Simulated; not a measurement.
# Tb2Cd6, r2SCAN: a self-consistent calculation at fixed positions

Program: an electronic-structure code (development build), plane waves with its own PAW datasets. The cell is strained, with displaced atoms. It was generated, and needn't be a real material.

## Input

Lengths are in Å, energies in eV and positions fractional. Keys for the starting density, mixing and convergence are left out.

```yaml
crystal:
  lattice:
    - [6.42264, -0.292597, 0.261567]
    - [-3.464717, 5.659143, -0.030613]
    - [0.195629, 0.086509, 4.842212]
  atoms:
    - { symbol: Tb, position: [0.367874, 0.610275, 0.258271] }
    - { symbol: Tb, position: [0.692559, 0.325538, 0.718881] }
    - { symbol: Cd, position: [0.830186, 0.635361, 0.236349] }
    - { symbol: Cd, position: [0.128327, 0.800953, 0.712135] }
    - { symbol: Cd, position: [0.34865, 0.155175, 0.273857] }
    - { symbol: Cd, position: [0.179826, 0.362247, 0.760784] }
    - { symbol: Cd, position: [0.764473, 0.12241, 0.271443] }
    - { symbol: Cd, position: [0.693303, 0.85246, 0.775195] }
kpoints:
  mp_grid: { grid: [4, 4, 4], shift: [0.0, 0.0, 0.0] }
magnetization:
  spin_polarized: false
scf:
  occupations: { method: cold, width: 0.0341 }
hamiltonian:
  pseudopotentials: { kind: paw }
  xc: r2scan
basis:
  ecutwfc: 500
```

## Result

- Free energy: -69511.3231 eV per cell, -8688.9154 eV per atom (its zero depends on the PAW datasets)
- Energy extrapolated to zero smearing: -69511.3226 eV per cell
- Valence electrons: 158
- k-points at the start of the run: 36
- Spin: not polarised

Electrons near each atom are the smooth valence density's integral over a sphere (radii in Å: Tb 1.40, Cd 1.40). The spheres may overlap, only waves up to 11 Å⁻¹ are summed, and the values aren't ionic charges.

| Atom | Electrons |
|---|---|
| Tb 1 | 16.99 |
| Tb 2 | 16.99 |
| Cd 3 | 18.94 |
| Cd 4 | 18.89 |
| Cd 5 | 18.91 |
| Cd 6 | 18.94 |
| Cd 7 | 19.00 |
| Cd 8 | 18.91 |

Long-wave Fourier components of the smooth valence density, as the integral over the cell of the density times exp(-iG·r), in electrons:

| h k l | d, Å | Re | Im |
|---|---|---|---|
| 1 -1 0 | 5.760 | -0.42 | 0.09 |
| 0 1 0 | 5.492 | -4.05 | -0.22 |
| 1 0 0 | 5.309 | -2.96 | 9.56 |
| 0 0 1 | 4.827 | -7.31 | -0.57 |
| 1 -1 1 | 3.801 | -0.88 | 3.81 |
| 1 0 1 | 3.742 | 4.57 | 18.9 |
| 0 1 1 | 3.703 | -8.14 | 2.71 |
| 1 -1 -1 | 3.606 | 13.0 | 9.42 |
| 0 1 -1 | 3.553 | 3.71 | 5.01 |
| 1 0 -1 | 3.422 | -4.10 | -12.4 |
| 1 -2 0 | 3.313 | -7.83 | -10.1 |
| 2 -1 0 | 3.193 | -4.80 | -20.0 |
| 1 1 0 | 3.055 | -7.37 | 19.8 |
| 2 -2 0 | 2.880 | -56.4 | 15.0 |

This state isn't known to be the ground state. Spin polarisation was switched off, and a magnetic state may lie much lower.
